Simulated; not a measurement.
# Cs2CrN2, PBE: a self-consistent calculation at fixed positions

Program: an electronic-structure code (development build), plane waves with its own PAW datasets. The cell is a known structure type with other elements put in, then strained and with its atoms displaced. It was generated, and needn't be a real material.

## Input

Lengths are in Å, energies in eV and positions fractional. Keys for the starting density, mixing and convergence are left out.

```yaml
crystal:
  lattice:
    - [-0.003307, 4.259886, 0.063676]
    - [4.142005, -0.003307, 0.022535]
    - [2.03156, 2.021511, -6.925506]
  atoms:
    - { symbol: Cs, position: [0.314759, 0.352709, 0.325901] }
    - { symbol: Cs, position: [0.626748, 0.645681, 0.676419] }
    - { symbol: Cr, position: [0.052918, 0.010315, 0.997197] }
    - { symbol: "N", position: [0.09421, 0.137957, 0.692562] }
    - { symbol: "N", position: [0.885237, 0.830866, 0.277012] }
kpoints:
  mp_grid: { grid: [5, 5, 3], shift: [0.5, 0.0, 0.0] }
magnetization:
  spin_polarized: false
scf:
  occupations: { method: fermi_dirac }
  lower_state_search: "off"
hamiltonian:
  pseudopotentials: { kind: paw }
  xc: pbe
basis:
  ecutwfc: 420
```

## Result

- Free energy: -15481.0119 eV per cell, -3096.2024 eV per atom (its zero depends on the PAW datasets)
- Energy extrapolated to zero smearing: -15480.8683 eV per cell
- Valence electrons: 42
- k-points at the start of the run: 38
- Spin: not polarised

Electrons near each atom are the smooth valence density's integral over a sphere (radii in Å: Cs 1.40, Cr 1.40, N 1.02). The spheres may overlap, only waves up to 11 Å⁻¹ are summed, and the values aren't ionic charges.

| Atom | Electrons |
|---|---|
| Cs 1 | 6.76 |
| Cs 2 | 6.74 |
| Cr 3 | 13.05 |
| N 4 | 4.51 |
| N 5 | 4.56 |

Long-wave Fourier components of the smooth valence density, as its integral over the cell times exp(-iG·r), in electrons:

| h k l | d, Å | Re | Im |
|---|---|---|---|
| 0 0 1 | 6.966 | 3.76 | 0.03 |
| 1 0 0 | 4.107 | 11.7 | -4.07 |
| 1 0 1 | 4.038 | 8.94 | -3.59 |
| 0 1 0 | 3.982 | 9.81 | -0.25 |
| 0 1 1 | 3.958 | 11.9 | 0.56 |
| 0 0 2 | 3.483 | -1.19 | -0.90 |
| 1 0 -1 | 3.187 | 9.92 | -1.83 |
| 0 1 -1 | 3.108 | 9.12 | -0.67 |
| 1 0 2 | 3.092 | 8.59 | -3.41 |
| 0 1 2 | 3.074 | 9.62 | -2.12 |
| 1 -1 0 | 2.972 | 21.2 | -1.60 |
| 1 1 1 | 2.966 | 20.7 | -0.61 |
| 1 1 0 | 2.758 | 6.28 | -3.72 |
| 1 -1 -1 | 2.747 | 6.28 | -2.91 |

This state isn't known to be the ground state.
